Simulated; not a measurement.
# Fe2Co4O8, PBE +U: a self-consistent calculation at fixed positions

Program: an electronic-structure code (development build), plane waves with its own PAW datasets. The cell is a known structure type with other elements put in, at an estimated volume. It was generated, and needn't be a real material.

## Input

Lengths are in Å, energies in eV and positions fractional. Keys for the starting density, mixing and convergence are left out.

```yaml
crystal:
  lattice:
    - [0.0, 4.05712312, 4.05712312]
    - [4.05712312, 0.0, 4.05712312]
    - [4.05712312, 4.05712312, 0.0]
  atoms:
    - { symbol: Fe, position: [0.0, 0.0, 0.0], spin: 4.0 }
    - { symbol: Fe, position: [0.25, 0.25, 0.25], spin: -4.0 }
    - { symbol: Co, position: [0.625, 0.625, 0.625], spin: 3.0 }
    - { symbol: Co, position: [0.125, 0.625, 0.625], spin: -3.0 }
    - { symbol: Co, position: [0.625, 0.625, 0.125], spin: 3.0 }
    - { symbol: Co, position: [0.625, 0.125, 0.625], spin: -3.0 }
    - { symbol: O, position: [0.3899, 0.3899, 0.3899] }
    - { symbol: O, position: [0.4197, 0.8601, 0.8601] }
    - { symbol: O, position: [0.3899, 0.3899, 0.8303] }
    - { symbol: O, position: [0.8601, 0.4197, 0.8601] }
    - { symbol: O, position: [0.8303, 0.3899, 0.3899] }
    - { symbol: O, position: [0.8601, 0.8601, 0.8601] }
    - { symbol: O, position: [0.3899, 0.8303, 0.3899] }
    - { symbol: O, position: [0.8601, 0.8601, 0.4197] }
kpoints:
  mp_grid: { grid: [4, 4, 4], shift: [0.0, 0.0, 0.0] }
magnetization:
  spin_polarized: true
scf:
  occupations: { method: fermi_dirac }
hamiltonian:
  pseudopotentials: { kind: paw }
  xc: pbe
  hubbard:
    projectors: all-electron-ortho-atomic
    sites: [{ species: Fe, l: d, u: 2.1, j: 0.53 }]
basis:
  ecutwfc: 420
```

## Result

- Free energy: -33998.9345 eV per cell, -2428.4953 eV per atom (its zero depends on the PAW datasets)
- Energy extrapolated to zero smearing: -33998.9076 eV per cell
- Valence electrons: 148
- k-points at the start of the run: 36 (the crystal's symmetry wasn't imposed)
- Spin: collinear
- Total spin moment of the cell: about 0.0 μB

Electrons near each atom are the smooth valence density's integral over a sphere (radii in Å: Fe 1.40, Co 1.39, O 0.95). The spheres may overlap, only waves up to 11 Å⁻¹ are summed, and the values aren't ionic charges. The spin moments are the program's own, from other spheres that don't overlap.

| Atom | Electrons | Spin moment, μB |
|---|---|---|
| Fe 1 | 15.75 | 3.12 |
| Fe 2 | 15.75 | -3.12 |
| Co 3 | 17.82 | 0.00 |
| Co 4 | 17.82 | 0.00 |
| Co 5 | 17.82 | 0.00 |
| Co 6 | 17.82 | 0.00 |
| O 7 | 5.74 | -0.03 |
| O 8 | 5.74 | 0.03 |
| O 9 | 5.74 | -0.03 |
| O 10 | 5.74 | 0.03 |
| O 11 | 5.74 | -0.03 |
| O 12 | 5.74 | 0.03 |
| O 13 | 5.74 | -0.03 |
| O 14 | 5.74 | 0.03 |

Long-wave Fourier components of the smooth valence density, as its integral over the cell times exp(-iG·r), in electrons:

| h k l | d, Å | Re | Im |
|---|---|---|---|
| 0 0 1 | 4.685 | -11.5 | 11.5 |
| 0 1 0 | 4.685 | -11.5 | 11.5 |
| 1 0 0 | 4.685 | -11.5 | 11.5 |
| 1 1 1 | 4.685 | -11.5 | -11.5 |
| 0 1 1 | 4.057 | 0.05 | 0.00 |
| 1 0 1 | 4.057 | -0.05 | 0.00 |
| 0 1 -1 | 2.869 | 23.2 | 0.00 |
| 1 0 -1 | 2.869 | 23.2 | 0.00 |
| 1 1 2 | 2.869 | 23.2 | 0.00 |
| 1 -1 0 | 2.869 | 23.2 | 0.00 |
| 1 2 1 | 2.869 | 23.2 | 0.00 |
| 2 1 1 | 2.869 | 23.2 | 0.00 |
| 0 1 2 | 2.446 | 24.8 | 24.7 |
| 0 2 1 | 2.446 | 24.8 | 24.7 |

This state isn't known to be the ground state.
